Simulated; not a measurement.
# Se6Al4Zr3, revPBE: a self-consistent calculation at fixed positions

Program: an electronic-structure code (development build), plane waves with its own PAW datasets. The cell is a known structure type with other elements put in, then strained and with its atoms displaced. It was generated, and needn't be a real material.

## Input

Lengths are in Å, energies in eV and positions fractional. Keys for the starting density, mixing and convergence are left out.

```yaml
crystal:
  lattice:
    - [2.053105, 3.551217, 0.037884]
    - [-2.006171, 3.52412, -0.030772]
    - [0.322156, -2.338248, 19.786957]
  atoms:
    - { symbol: Se, position: [0.995357, 0.988374, 0.999817] }
    - { symbol: Al, position: [0.549501, 0.531353, 0.605734] }
    - { symbol: Se, position: [0.40087, 0.386442, 0.161974] }
    - { symbol: Zr, position: [0.925588, 0.910034, 0.749759] }
    - { symbol: Se, position: [0.239127, 0.21453, 0.658813] }
    - { symbol: Al, position: [0.441371, 0.449351, 0.338599] }
    - { symbol: Se, position: [0.600196, 0.643946, 0.82792] }
    - { symbol: Se, position: [0.499393, 0.507567, 0.49299] }
    - { symbol: Al, position: [0.085908, 0.057947, 0.221117] }
    - { symbol: Se, position: [0.074587, 0.152575, 0.333489] }
    - { symbol: Al, position: [0.16009, 0.142809, 0.464173] }
    - { symbol: Zr, position: [0.317112, 0.316352, 0.912795] }
    - { symbol: Zr, position: [0.689834, 0.704447, 0.080503] }
kpoints:
  mp_grid: { grid: [5, 5, 1], shift: [0.0, 0.5, 0.5] }
magnetization:
  spin_polarized: false
scf:
  occupations: { method: fermi_dirac }
  lower_state_search: "off"
hamiltonian:
  pseudopotentials: { kind: paw }
  xc: revpbe
basis:
  ecutwfc: 420
```

## Result

- Free energy: -47566.1212 eV per cell, -3658.9324 eV per atom (its zero depends on the PAW datasets)
- Energy extrapolated to zero smearing: -47565.9710 eV per cell
- Valence electrons: 144
- k-points at the start of the run: 13
- Spin: not polarised

Electrons near each atom are the smooth valence density's integral over a sphere (radii in Å: Se 1.40, Al 1.40, Zr 1.40). The spheres may overlap, only waves up to 11 Å⁻¹ are summed, and the values aren't ionic charges.

| Atom | Electrons |
|---|---|
| Se 1 | 15.15 |
| Al 2 | 2.23 |
| Se 3 | 15.17 |
| Zr 4 | 9.89 |
| Se 5 | 15.14 |
| Al 6 | 2.36 |
| Se 7 | 15.17 |
| Se 8 | 15.36 |
| Al 9 | 2.21 |
| Se 10 | 15.49 |
| Al 11 | 2.25 |
| Zr 12 | 9.84 |
| Zr 13 | 9.91 |

Long-wave Fourier components of the smooth valence density, as its integral over the cell times exp(-iG·r), in electrons:

| h k l | d, Å | Re | Im |
|---|---|---|---|
| 0 0 1 | 19.781 | 13.5 | 7.45 |
| 0 0 2 | 9.890 | 0.46 | 0.17 |
| 0 0 3 | 6.594 | 0.18 | -10.5 |
| 0 0 4 | 4.945 | -2.53 | -1.17 |
| 0 0 5 | 3.956 | -8.87 | 3.51 |
| 1 0 0 | 3.540 | -7.54 | -14.8 |
| 1 1 -1 | 3.531 | -4.52 | 21.7 |
| 1 1 0 | 3.513 | 12.4 | -9.30 |
| 1 0 -1 | 3.502 | 8.98 | 12.9 |
| 0 1 0 | 3.488 | -6.11 | -15.2 |
| 0 1 -1 | 3.487 | 18.8 | 10.1 |
| 1 0 1 | 3.467 | 0.03 | 7.03 |
| 1 1 -2 | 3.440 | -1.72 | -7.68 |
| 1 1 1 | 3.392 | 0.21 | 0.94 |

This state isn't known to be the ground state.
